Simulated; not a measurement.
# Ba2Zn2S2O2, r2SCAN: a self-consistent calculation at fixed positions

Program: an electronic-structure code (development build), plane waves with its own PAW datasets. The cell is strained, with displaced atoms. It was generated, and needn't be a real material.

## Input

Lengths are in Å, energies in eV and positions fractional. Keys for the starting density, mixing and convergence are left out.

```yaml
crystal:
  lattice:
    - [3.932405, 0.006994, -0.011946]
    - [1.954856, -6.37967, 0.000718]
    - [0.018446, 0.006369, -6.044867]
  atoms:
    - { symbol: Ba, position: [0.403034, 0.231157, 0.742853] }
    - { symbol: Ba, position: [0.594454, 0.798566, 0.246543] }
    - { symbol: Zn, position: [0.10967, 0.807354, 0.751269] }
    - { symbol: Zn, position: [0.881357, 0.187571, 0.2434] }
    - { symbol: S, position: [0.709442, 0.632356, 0.738843] }
    - { symbol: S, position: [0.299414, 0.367004, 0.239564] }
    - { symbol: O, position: [0.023184, 0.018559, 0.999224] }
    - { symbol: O, position: [0.994041, 0.023648, 0.515065] }
kpoints:
  mp_grid: { grid: [5, 3, 3], shift: [0.0, 0.0, 0.0] }
magnetization:
  spin_polarized: false
scf:
  occupations: { method: tetrahedron }
  lower_state_search: "off"
hamiltonian:
  pseudopotentials: { kind: paw }
  xc: r2scan
basis:
  ecutwfc: 500
```

## Result

- Free energy: -21539.8723 eV per cell, -2692.4840 eV per atom (its zero depends on the PAW datasets)
- Valence electrons: 68
- k-points at the start of the run: 23
- Spin: not polarised

Electrons near each atom are the smooth valence density's integral over a sphere (radii in Å: Ba 1.40, Zn 1.40, S 1.32, O 0.95). The spheres may overlap, only waves up to 11 Å⁻¹ are summed, and the values aren't ionic charges.

| Atom | Electrons |
|---|---|
| Ba 1 | 7.39 |
| Ba 2 | 7.39 |
| Zn 3 | 11.75 |
| Zn 4 | 12.09 |
| S 5 | 5.50 |
| S 6 | 5.49 |
| O 7 | 5.73 |
| O 8 | 5.70 |

Long-wave Fourier components of the smooth valence density, as the integral over the cell of the density times exp(-iG·r), in electrons:

| h k l | d, Å | Re | Im |
|---|---|---|---|
| 0 1 0 | 6.383 | 15.6 | -1.78 |
| 0 0 1 | 6.045 | 0.36 | 0.58 |
| 0 1 -1 | 4.394 | 13.6 | 0.61 |
| 0 1 1 | 4.385 | -13.1 | -0.98 |
| 1 0 0 | 3.762 | 14.2 | -0.18 |
| 1 1 0 | 3.754 | 15.7 | -0.44 |
| 1 0 1 | 3.203 | 10.3 | 0.08 |
| 1 1 1 | 3.197 | -7.70 | -0.23 |
| 0 2 0 | 3.192 | -10.9 | -1.61 |
| 1 0 -1 | 3.185 | -9.60 | -1.92 |
| 1 1 -1 | 3.182 | 8.36 | -1.08 |
| 0 0 2 | 3.022 | -19.9 | -2.57 |
| 1 -1 0 | 2.893 | 10.4 | 0.72 |
| 1 2 0 | 2.883 | 15.0 | -3.61 |

This state isn't known to be the ground state.
